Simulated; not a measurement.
# Ti2Fe4O8, PBE: a self-consistent calculation at fixed positions

Program: an electronic-structure code (development build), plane waves with its own PAW datasets. The cell matches entry 9005222 of the Crystallography Open Database, at 1.040 times its volume per atom.

## Input

Lengths are in Å, energies in eV and positions fractional. Keys for the starting density, mixing and convergence are left out.

```yaml
crystal:
  lattice:
    - [0.0, 4.327628, 4.327628]
    - [4.327628, 0.0, 4.327628]
    - [4.327628, 4.327628, 0.0]
  atoms:
    - { symbol: Ti, position: [0.125, 0.125, 0.125] }
    - { symbol: Ti, position: [0.875, 0.875, 0.875] }
    - { symbol: Fe, position: [0.5, 0.5, 0.5] }
    - { symbol: Fe, position: [0.0, 0.5, 0.5] }
    - { symbol: Fe, position: [0.5, 0.5, 0.0] }
    - { symbol: Fe, position: [0.5, 0.0, 0.5] }
    - { symbol: O, position: [0.2602, 0.2602, 0.2602] }
    - { symbol: O, position: [0.2806, 0.7398, 0.7398] }
    - { symbol: O, position: [0.2602, 0.2602, 0.7194] }
    - { symbol: O, position: [0.7398, 0.2806, 0.7398] }
    - { symbol: O, position: [0.7194, 0.2602, 0.2602] }
    - { symbol: O, position: [0.7398, 0.7398, 0.7398] }
    - { symbol: O, position: [0.2602, 0.7194, 0.2602] }
    - { symbol: O, position: [0.7398, 0.7398, 0.2806] }
kpoints:
  mp_grid: { grid: [4, 4, 4], shift: [0.0, 0.0, 0.0] }
magnetization:
  spin_polarized: false
scf:
  occupations: { method: fermi_dirac }
  lower_state_search: "off"
hamiltonian:
  pseudopotentials: { kind: paw }
  xc: pbe
basis:
  ecutwfc: 420
```

## Result

- Free energy: -27461.0807 eV per cell, -1961.5058 eV per atom (its zero depends on the PAW datasets)
- Energy extrapolated to zero smearing: -27460.8097 eV per cell
- Valence electrons: 136
- k-points at the start of the run: 8
- Spin: not polarised

Electrons near each atom are the smooth valence density's integral over a sphere (radii in Å: Ti 1.40, Fe 1.40, O 0.95). The spheres may overlap, only waves up to 11 Å⁻¹ are summed, and the values aren't ionic charges.

| Atom | Electrons |
|---|---|
| Ti 1 | 11.08 |
| Ti 2 | 11.08 |
| Fe 3 | 15.81 |
| Fe 4 | 15.81 |
| Fe 5 | 15.81 |
| Fe 6 | 15.81 |
| O 7 | 5.63 |
| O 8 | 5.63 |
| O 9 | 5.63 |
| O 10 | 5.63 |
| O 11 | 5.63 |
| O 12 | 5.63 |
| O 13 | 5.63 |
| O 14 | 5.63 |

Long-wave Fourier components of the smooth valence density, as its integral over the cell times exp(-iG·r), in electrons:

| h k l | d, Å | Re | Im |
|---|---|---|---|
| 0 0 1 | 4.997 | -18.5 | 0.00 |
| 0 1 0 | 4.997 | -18.5 | 0.00 |
| 1 0 0 | 4.997 | -18.5 | 0.00 |
| 1 1 1 | 4.997 | 18.5 | 0.00 |
| 0 1 -1 | 3.060 | 15.1 | 0.00 |
| 1 0 -1 | 3.060 | 15.1 | 0.00 |
| 1 1 2 | 3.060 | -15.1 | 0.00 |
| 1 2 1 | 3.060 | -15.1 | 0.00 |
| 1 -1 0 | 3.060 | 15.1 | 0.00 |
| 2 1 1 | 3.060 | -15.1 | 0.00 |
| 0 1 2 | 2.610 | -29.1 | 0.00 |
| 0 2 1 | 2.610 | -29.1 | 0.00 |
| 1 0 2 | 2.610 | -29.1 | 0.00 |
| 1 1 -1 | 2.610 | 29.1 | 0.00 |

This state isn't known to be the ground state.
